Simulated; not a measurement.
# OsO2K2Br4, r2SCAN: a self-consistent calculation at fixed positions

Program: an electronic-structure code (development build), plane waves with its own PAW datasets. The cell is a known structure type with other elements put in, at an estimated volume. It was generated, and needn't be a real material.

## Input

Lengths are in Å, energies in eV and positions fractional. Keys for the starting density, mixing and convergence are left out.

```yaml
crystal:
  lattice:
    - [-3.664419, 3.664419, 4.587077]
    - [3.664419, -3.664419, 4.587077]
    - [3.664419, 3.664419, -4.587077]
  atoms:
    - { symbol: Os, position: [0.0, 0.0, 0.0] }
    - { symbol: O, position: [0.212, 0.212, 0.0] }
    - { symbol: O, position: [0.788, 0.788, 0.0] }
    - { symbol: K, position: [0.75, 0.25, 0.5] }
    - { symbol: K, position: [0.25, 0.75, 0.5] }
    - { symbol: Br, position: [0.23, 0.23, 0.46] }
    - { symbol: Br, position: [0.23, 0.77, 0.0] }
    - { symbol: Br, position: [0.77, 0.77, 0.54] }
    - { symbol: Br, position: [0.77, 0.23, 0.0] }
kpoints:
  mp_grid: { grid: [3, 3, 4], shift: [0.0, 0.0, 0.0] }
magnetization:
  spin_polarized: false
scf:
  occupations: { method: fermi_dirac }
  lower_state_search: "off"
hamiltonian:
  pseudopotentials: { kind: paw }
  xc: r2scan
basis:
  ecutwfc: 500
```

## Result

- Free energy: -26795.0104 eV per cell, -2977.2234 eV per atom (its zero depends on the PAW datasets)
- Energy extrapolated to zero smearing: -26794.9986 eV per cell
- Valence electrons: 74
- k-points at the start of the run: 14
- Spin: not polarised

Electrons near each atom are the smooth valence density's integral over a sphere (radii in Å: Os 1.40, O 0.95, K 1.40, Br 1.40). The spheres may overlap, only waves up to 11 Å⁻¹ are summed, and the values aren't ionic charges.

| Atom | Electrons |
|---|---|
| Os 1 | 15.19 |
| O 2 | 5.48 |
| O 3 | 5.48 |
| K 4 | 7.79 |
| K 5 | 7.79 |
| Br 6 | 6.24 |
| Br 7 | 6.24 |
| Br 8 | 6.24 |
| Br 9 | 6.24 |

Long-wave Fourier components of the smooth valence density, as the integral over the cell of the density times exp(-iG·r), in electrons:

| h k l | d, Å | Re | Im |
|---|---|---|---|
| 0 1 0 | 5.726 | 18.6 | 0.00 |
| 0 1 -1 | 5.726 | 18.6 | 0.00 |
| 1 0 0 | 5.726 | 18.6 | 0.00 |
| 1 0 -1 | 5.726 | 18.6 | 0.00 |
| 0 0 1 | 5.182 | 9.99 | 0.00 |
| 1 -1 0 | 5.182 | 9.99 | 0.00 |
| 1 1 -1 | 4.587 | 8.62 | 0.00 |
| 1 -1 1 | 3.664 | 17.0 | 0.00 |
| 1 -1 -1 | 3.664 | 17.0 | 0.00 |
| 0 2 -1 | 3.435 | 12.9 | 0.00 |
| 1 1 0 | 3.435 | 12.9 | 0.00 |
| 1 1 -2 | 3.435 | 12.9 | 0.00 |
| 2 0 -1 | 3.435 | 12.9 | 0.00 |
| 0 1 1 | 3.087 | 9.69 | 0.00 |

This state isn't known to be the ground state.
